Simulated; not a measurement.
# Sc4Cu4O4, a composed functional: a self-consistent calculation at fixed positions

Program: an electronic-structure code (development build), plane waves with its own PAW datasets. The cell is a known structure type with other elements put in, at an estimated volume. It was generated, and needn't be a real material.

## Input

Lengths are in Å, energies in eV and positions fractional. Keys for the starting density, mixing and convergence are left out.

```yaml
crystal:
  lattice:
    - [0.0, 0.0, 4.78102177]
    - [4.08050549, -4.08050549, 2.39051088]
    - [4.08050549, 4.08050549, -2.39051088]
  atoms:
    - { symbol: Sc, position: [0.25, 0.184, 0.184] }
    - { symbol: Sc, position: [0.566, 0.184, 0.816] }
    - { symbol: Sc, position: [0.25, 0.816, 0.816] }
    - { symbol: Sc, position: [0.934, 0.816, 0.184] }
    - { symbol: Cu, position: [0.897, 0.203, 0.497] }
    - { symbol: Cu, position: [0.9, 0.497, 0.797] }
    - { symbol: Cu, position: [0.603, 0.797, 0.503] }
    - { symbol: Cu, position: [0.6, 0.503, 0.203] }
    - { symbol: O, position: [0.75, 0.18, 0.18] }
    - { symbol: O, position: [0.07, 0.18, 0.82] }
    - { symbol: O, position: [0.75, 0.82, 0.82] }
    - { symbol: O, position: [0.43, 0.82, 0.18] }
kpoints:
  mp_grid: { grid: [4, 3, 3], shift: [0.5, 0.5, 0.5] }
magnetization:
  spin_polarized: false
scf:
  occupations: { method: fermi_dirac }
  lower_state_search: "off"
hamiltonian:
  pseudopotentials: { kind: paw }
  xc: { exchange: pbe, correlation: pbe }
basis:
  ecutwfc: 420
```

## Result

- Free energy: -37317.9651 eV per cell, -3109.8304 eV per atom (its zero depends on the PAW datasets)
- Energy extrapolated to zero smearing: -37317.8956 eV per cell
- Valence electrons: 144
- k-points at the start of the run: 18
- Spin: not polarised

Electrons near each atom are the smooth valence density's integral over a sphere (radii in Å: Sc 1.40, Cu 1.40, O 0.95). The spheres may overlap, only waves up to 11 Å⁻¹ are summed, and the values aren't ionic charges.

| Atom | Electrons |
|---|---|
| Sc 1 | 9.78 |
| Sc 2 | 9.78 |
| Sc 3 | 9.78 |
| Sc 4 | 9.78 |
| Cu 5 | 19.24 |
| Cu 6 | 19.24 |
| Cu 7 | 19.24 |
| Cu 8 | 19.24 |
| O 9 | 5.79 |
| O 10 | 5.79 |
| O 11 | 5.79 |
| O 12 | 5.79 |

Long-wave Fourier components of the smooth valence density, as its integral over the cell times exp(-iG·r), in electrons:

| h k l | d, Å | Re | Im |
|---|---|---|---|
| 0 0 1 | 5.771 | -0.84 | 0.00 |
| 0 1 0 | 5.771 | -0.84 | 0.00 |
| 1 0 -1 | 4.125 | 0.00 | -35.1 |
| 1 1 0 | 4.125 | 0.00 | -35.1 |
| 1 1 -1 | 4.125 | 0.00 | 35.1 |
| 1 0 0 | 4.125 | 0.00 | 35.1 |
| 0 1 1 | 4.080 | -10.2 | 0.00 |
| 0 1 -1 | 4.080 | -10.2 | 0.00 |
| 1 0 1 | 2.901 | 0.00 | 5.18 |
| 1 0 -2 | 2.901 | 0.00 | -6.31 |
| 1 1 1 | 2.901 | 0.00 | -6.30 |
| 1 1 -2 | 2.901 | 0.00 | 5.18 |
| 1 2 0 | 2.901 | 0.00 | -5.18 |
| 1 2 -1 | 2.901 | 0.00 | 6.31 |

This state isn't known to be the ground state.
